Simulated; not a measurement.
# TiIn3, BLYP +U with spin-orbit coupling: a self-consistent calculation at fixed positions

Program: an electronic-structure code (development build), plane waves with its own PAW datasets. The cell is a known structure type with other elements put in, then strained and with its atoms displaced. It was generated, and needn't be a real material.

## Input

Lengths are in Å, energies in eV and positions fractional. Keys for the starting density, mixing and convergence are left out.

```yaml
crystal:
  lattice:
    - [-0.051263, 4.417853, 0.014848]
    - [4.453993, -0.051263, -0.042941]
    - [2.245655, 2.16798, -4.639617]
  atoms:
    - { symbol: Ti, position: [0.051124, 0.990931, 0.030013], spin: 1, spin_axis: [-0.0116, 0.99993, 0.00336] }
    - { symbol: In, position: [0.764008, 0.300139, 0.478778] }
    - { symbol: In, position: [0.205321, 0.749037, 0.44215] }
    - { symbol: In, position: [0.512603, 0.454724, 0.051536] }
kpoints:
  mp_grid: { grid: [5, 5, 4], shift: [0.0, 0.5, 0.5] }
magnetization:
  noncollinear: true
  spin_orbit: true
scf:
  occupations: { method: fermi_dirac }
hamiltonian:
  pseudopotentials: { kind: paw_fr }
  xc: blyp
  hubbard:
    projectors: all-electron-ortho-atomic
    sites: [{ species: Ti, l: d, u_eff: 5.25 }]
basis:
  ecutwfc: 420
```

## Result

- Free energy: -19347.8770 eV per cell, -4836.9693 eV per atom (its zero depends on the PAW datasets)
- Energy extrapolated to zero smearing: -19347.8444 eV per cell
- Valence electrons: 51
- k-points at the start of the run: 100
- Spin: spinor wavefunctions
- Total spin moment of the cell: about (-1.7, 0.8, -0.2) μB

Electrons near each atom are the smooth valence density's integral over a sphere (radii in Å: Ti 1.40, In 1.40). The spheres may overlap, only waves up to 11 Å⁻¹ are summed, and the values aren't ionic charges. The spin moments are the program's own, under a smooth weight round each atom that overlaps its neighbours', so an atom can show some of a neighbour's spin and they needn't add up to the total.

| Atom | Electrons | Spin moment (x, y, z), μB |
|---|---|---|
| Ti 1 | 10.71 | -1.33, 0.60, -0.27 |
| In 2 | 11.65 | 0.00, 0.00, 0.01 |
| In 3 | 11.73 | -0.01, 0.00, 0.01 |
| In 4 | 11.62 | 0.01, 0.00, 0.01 |

Eigenvalues of the Hubbard occupation matrices (spin and orbital together):

- Ti 1 3d: 0.04 0.05 0.07 0.09 0.10 0.11 0.13 0.15 0.94 0.96

Long-wave Fourier components of the smooth valence density, as its integral over the cell times exp(-iG·r), in electrons:

| h k l | d, Å | Re | Im |
|---|---|---|---|
| 0 0 1 | 4.625 | -0.62 | -9.90 |
| 0 1 1 | 4.042 | 4.41 | -0.34 |
| 1 0 0 | 3.996 | 2.39 | -1.70 |
| 0 1 0 | 3.982 | -3.18 | -1.64 |
| 1 0 1 | 3.976 | -6.15 | -2.55 |
| 1 -1 0 | 3.172 | -0.95 | -9.61 |
| 1 1 1 | 3.100 | 0.69 | -6.87 |
| 1 -1 -1 | 2.639 | 26.5 | -1.46 |
| 1 -1 1 | 2.594 | 21.8 | -1.40 |
| 1 1 2 | 2.586 | 20.9 | -1.99 |
| 1 1 0 | 2.565 | 24.6 | -1.05 |
| 0 1 2 | 2.558 | -4.62 | -1.43 |
| 1 0 -1 | 2.536 | -0.77 | -2.22 |
| 1 0 2 | 2.521 | 4.25 | 3.07 |

This state isn't known to be the ground state.
